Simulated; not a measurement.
# F11Y2Cs4Na2, PBE: a self-consistent calculation at fixed positions

Program: an electronic-structure code (development build), plane waves with its own PAW datasets. The cell is a crystal's, with a point defect. It was generated, and needn't be a real material.

## Input

Lengths are in Å, energies in eV and positions fractional. Keys for the starting density, mixing and convergence are left out.

```yaml
crystal:
  lattice:
    - [-4.41235, 0.033555, 4.434399]
    - [4.436679, -0.086628, 4.458728]
    - [-0.120183, 8.828071, -0.053073]
  atoms:
    - { symbol: F, position: [0.253157, 0.736709, 0.478394] }
    - { symbol: F, position: [0.735091, 0.246754, 0.008274] }
    - { symbol: F, position: [0.994182, 0.995876, 0.237258] }
    - { symbol: F, position: [0.50359, 0.508378, 0.755881] }
    - { symbol: F, position: [0.262968, 0.742941, 0.010049] }
    - { symbol: F, position: [0.9851, 0.992721, 0.75888] }
    - { symbol: F, position: [0.49608, 0.506077, 0.276131] }
    - { symbol: F, position: [0.211595, 0.24228, 0.991567] }
    - { symbol: F, position: [0.786411, 0.759139, 0.513463] }
    - { symbol: F, position: [0.242466, 0.267646, 0.48064] }
    - { symbol: F, position: [0.782119, 0.757819, 0.965538] }
    - { symbol: "Y", position: [0.998488, 0.007862, 0.977906] }
    - { symbol: "Y", position: [0.504036, 0.500329, 0.500853] }
    - { symbol: Cs, position: [0.001232, 0.537981, 0.255089] }
    - { symbol: Cs, position: [0.509265, 0.020404, 0.762819] }
    - { symbol: Cs, position: [0.002978, 0.499598, 0.755823] }
    - { symbol: Cs, position: [0.505659, 0.999897, 0.240871] }
    - { symbol: Na, position: [0.976326, 0.01416, 0.499844] }
    - { symbol: Na, position: [0.482269, 0.506553, 0.012059] }
kpoints:
  mp_grid: { grid: [3, 3, 2], shift: [0.5, 0.0, 0.5] }
magnetization:
  spin_polarized: false
scf:
  occupations: { method: methfessel_paxton, width: 0.1231 }
  lower_state_search: "off"
hamiltonian:
  pseudopotentials: { kind: paw }
  xc: pbe
basis:
  ecutwfc: 420
```

## Result

- Free energy: -42272.2086 eV per cell, -2224.8531 eV per atom (its zero depends on the PAW datasets)
- Energy extrapolated to zero smearing: -42272.2044 eV per cell
- Valence electrons: 153
- k-points at the start of the run: 9
- Spin: not polarised

Electrons near each atom are the smooth valence density's integral over a sphere (radii in Å: F 0.96, Y 1.40, Cs 1.40, Na 1.40). The spheres may overlap, only waves up to 11 Å⁻¹ are summed, and the values aren't ionic charges.

| Atom | Electrons |
|---|---|
| F 1 | 6.71 |
| F 2 | 6.72 |
| F 3 | 6.71 |
| F 4 | 6.71 |
| F 5 | 6.72 |
| F 6 | 6.79 |
| F 7 | 6.76 |
| F 8 | 6.77 |
| F 9 | 6.71 |
| F 10 | 6.70 |
| F 11 | 6.75 |
| Y 12 | 9.44 |
| Y 13 | 9.08 |
| Cs 14 | 6.73 |
| Cs 15 | 6.72 |
| Cs 16 | 6.73 |
| Cs 17 | 6.72 |
| Na 18 | 8.53 |
| Na 19 | 8.55 |

Long-wave Fourier components of the smooth valence density, as its integral over the cell times exp(-iG·r), in electrons:

| h k l | d, Å | Re | Im |
|---|---|---|---|
| 0 0 1 | 8.825 | 7.81 | 0.63 |
| 0 1 0 | 6.288 | -0.32 | 7.71 |
| 1 0 0 | 6.255 | 3.54 | -4.82 |
| 0 1 -1 | 5.189 | 3.60 | -7.58 |
| 1 0 1 | 5.130 | -2.88 | 6.39 |
| 1 0 -1 | 5.077 | 5.46 | 2.46 |
| 0 1 1 | 5.055 | 4.56 | -4.52 |
| 1 1 0 | 4.446 | 28.9 | 6.64 |
| 1 -1 0 | 4.423 | 40.1 | 4.04 |
| 0 0 2 | 4.413 | 27.2 | 8.06 |
| 1 -1 1 | 3.998 | -7.02 | 3.41 |
| 1 1 -1 | 3.990 | 5.71 | 0.31 |
| 1 1 1 | 3.952 | 5.86 | -4.79 |
| 1 -1 -1 | 3.912 | -6.54 | -3.38 |

This state isn't known to be the ground state.
